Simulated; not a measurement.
# Na3Ag3Ga3, r2SCAN: a self-consistent calculation at fixed positions

Program: an electronic-structure code (development build), plane waves with its own PAW datasets. The cell is a known structure type with other elements put in, at an estimated volume. It was generated, and needn't be a real material.

## Input

Lengths are in Å, energies in eV and positions fractional. Keys for the starting density, mixing and convergence are left out.

```yaml
crystal:
  lattice:
    - [3.440716, 5.959494, 0.0]
    - [-3.440716, 5.959494, 0.0]
    - [0.0, 0.0, 4.216116]
  atoms:
    - { symbol: Na, position: [0.5618, 0.4382, 0.5] }
    - { symbol: Na, position: [0.4382, 0.0, 0.5] }
    - { symbol: Na, position: [0.0, 0.5618, 0.5] }
    - { symbol: Ag, position: [0.2434, 0.7566, 0.0] }
    - { symbol: Ag, position: [0.7566, 0.0, 0.0] }
    - { symbol: Ag, position: [0.0, 0.2434, 0.0] }
    - { symbol: Ga, position: [0.6667, 0.6666, 0.0] }
    - { symbol: Ga, position: [0.3333, 0.3334, 0.0] }
    - { symbol: Ga, position: [0.0, 0.0, 0.5] }
kpoints:
  mp_grid: { grid: [3, 3, 4], shift: [0.0, 0.0, 0.5] }
magnetization:
  spin_polarized: false
scf:
  occupations: { method: fermi_dirac, width: 0.107 }
  lower_state_search: "off"
hamiltonian:
  pseudopotentials: { kind: paw }
  xc: r2scan
basis:
  ecutwfc: 500
```

## Result

- Free energy: -38648.5109 eV per cell, -4294.2790 eV per atom (its zero depends on the PAW datasets)
- Energy extrapolated to zero smearing: -38648.4606 eV per cell
- Valence electrons: 123
- k-points at the start of the run: 8
- Spin: not polarised

Electrons near each atom are the smooth valence density's integral over a sphere (radii in Å: Na 1.40, Ag 1.40, Ga 1.40). The spheres may overlap, only waves up to 11 Å⁻¹ are summed, and the values aren't ionic charges.

| Atom | Electrons |
|---|---|
| Na 1 | 8.38 |
| Na 2 | 8.38 |
| Na 3 | 8.38 |
| Ag 4 | 18.20 |
| Ag 5 | 18.20 |
| Ag 6 | 18.20 |
| Ga 7 | 11.93 |
| Ga 8 | 11.93 |
| Ga 9 | 11.96 |

Long-wave Fourier components of the smooth valence density, as its integral over the cell times exp(-iG·r), in electrons:

| h k l | d, Å | Re | Im |
|---|---|---|---|
| 0 1 0 | 5.960 | 11.4 | 0.00 |
| 1 0 0 | 5.960 | 11.4 | 0.00 |
| 1 1 0 | 5.960 | 11.4 | 0.00 |
| 0 0 1 | 4.216 | 34.0 | 0.00 |
| 0 1 1 | 3.442 | 1.44 | 0.00 |
| 0 1 -1 | 3.442 | 1.44 | 0.00 |
| 1 0 1 | 3.442 | 1.45 | 0.00 |
| 1 0 -1 | 3.442 | 1.45 | 0.00 |
| 1 1 1 | 3.442 | 1.45 | 0.00 |
| 1 1 -1 | 3.442 | 1.45 | 0.00 |
| 1 2 0 | 3.441 | 8.54 | 16.3 |
| 1 -1 0 | 3.441 | 8.54 | 16.3 |
| 2 1 0 | 3.441 | 8.54 | -16.3 |
| 0 2 0 | 2.980 | 3.69 | 0.00 |

This state isn't known to be the ground state.
